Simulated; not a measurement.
# TiCs2Cl5, PBE: a self-consistent calculation at fixed positions

Program: an electronic-structure code (development build), plane waves with its own PAW datasets. The cell is a crystal's, with a point defect. It was generated, and needn't be a real material.

## Input

Lengths are in Å, energies in eV and positions fractional. Keys for the starting density, mixing and convergence are left out.

```yaml
crystal:
  lattice:
    - [0.008319, 5.148525, 5.354115]
    - [5.002505, 0.056144, 5.30629]
    - [4.880928, 4.979123, 0.177721]
  atoms:
    - { symbol: Ti, position: [0.012878, 0.0002, 0.01349] }
    - { symbol: Cs, position: [0.232121, 0.301232, 0.241491] }
    - { symbol: Cs, position: [0.717334, 0.75349, 0.76782] }
    - { symbol: Cl, position: [0.797869, 0.19799, 0.240828] }
    - { symbol: Cl, position: [0.255435, 0.749134, 0.247131] }
    - { symbol: Cl, position: [0.168009, 0.800004, 0.773558] }
    - { symbol: Cl, position: [0.745707, 0.262187, 0.798356] }
    - { symbol: Cl, position: [0.82338, 0.732379, 0.246866] }
kpoints:
  mp_grid: { grid: [3, 3, 3], shift: [0.5, 0.0, 0.5] }
magnetization:
  spin_polarized: false
scf:
  occupations: { method: gaussian, width: 0.0132 }
  lower_state_search: "off"
hamiltonian:
  pseudopotentials: { kind: paw }
  xc: pbe
basis:
  ecutwfc: 420
```

## Result

- Free energy: -19251.1719 eV per cell, -2406.3965 eV per atom (its zero depends on the PAW datasets)
- Energy extrapolated to zero smearing: -19251.1704 eV per cell
- Valence electrons: 65
- k-points at the start of the run: 14
- Spin: not polarised

Electrons near each atom are the smooth valence density's integral over a sphere (radii in Å: Ti 1.40, Cs 1.40, Cl 1.28). The spheres may overlap, only waves up to 11 Å⁻¹ are summed, and the values aren't ionic charges.

| Atom | Electrons |
|---|---|
| Ti 1 | 11.29 |
| Cs 2 | 6.71 |
| Cs 3 | 6.69 |
| Cl 4 | 6.35 |
| Cl 5 | 6.24 |
| Cl 6 | 6.30 |
| Cl 7 | 6.24 |
| Cl 8 | 6.26 |

Long-wave Fourier components of the smooth valence density, as its integral over the cell times exp(-iG·r), in electrons:

| h k l | d, Å | Re | Im |
|---|---|---|---|
| 1 1 1 | 5.936 | 15.6 | 3.76 |
| 1 0 0 | 5.928 | 16.5 | 5.05 |
| 0 1 0 | 5.860 | 10.8 | 6.45 |
| 0 0 1 | 5.672 | 14.2 | -7.18 |
| 1 1 0 | 5.236 | 15.3 | 2.17 |
| 1 0 1 | 5.031 | 2.44 | -3.21 |
| 0 1 1 | 4.935 | 4.38 | 0.65 |
| 2 1 1 | 3.711 | 12.7 | 5.34 |
| 1 2 1 | 3.639 | 11.8 | -4.52 |
| 1 -1 0 | 3.565 | 4.19 | -1.34 |
| 0 1 -1 | 3.550 | 11.4 | -1.23 |
| 1 0 -1 | 3.545 | 13.1 | 3.66 |
| 1 1 2 | 3.482 | 3.53 | -1.52 |
| 2 2 1 | 3.184 | 3.79 | -5.14 |

This state isn't known to be the ground state.
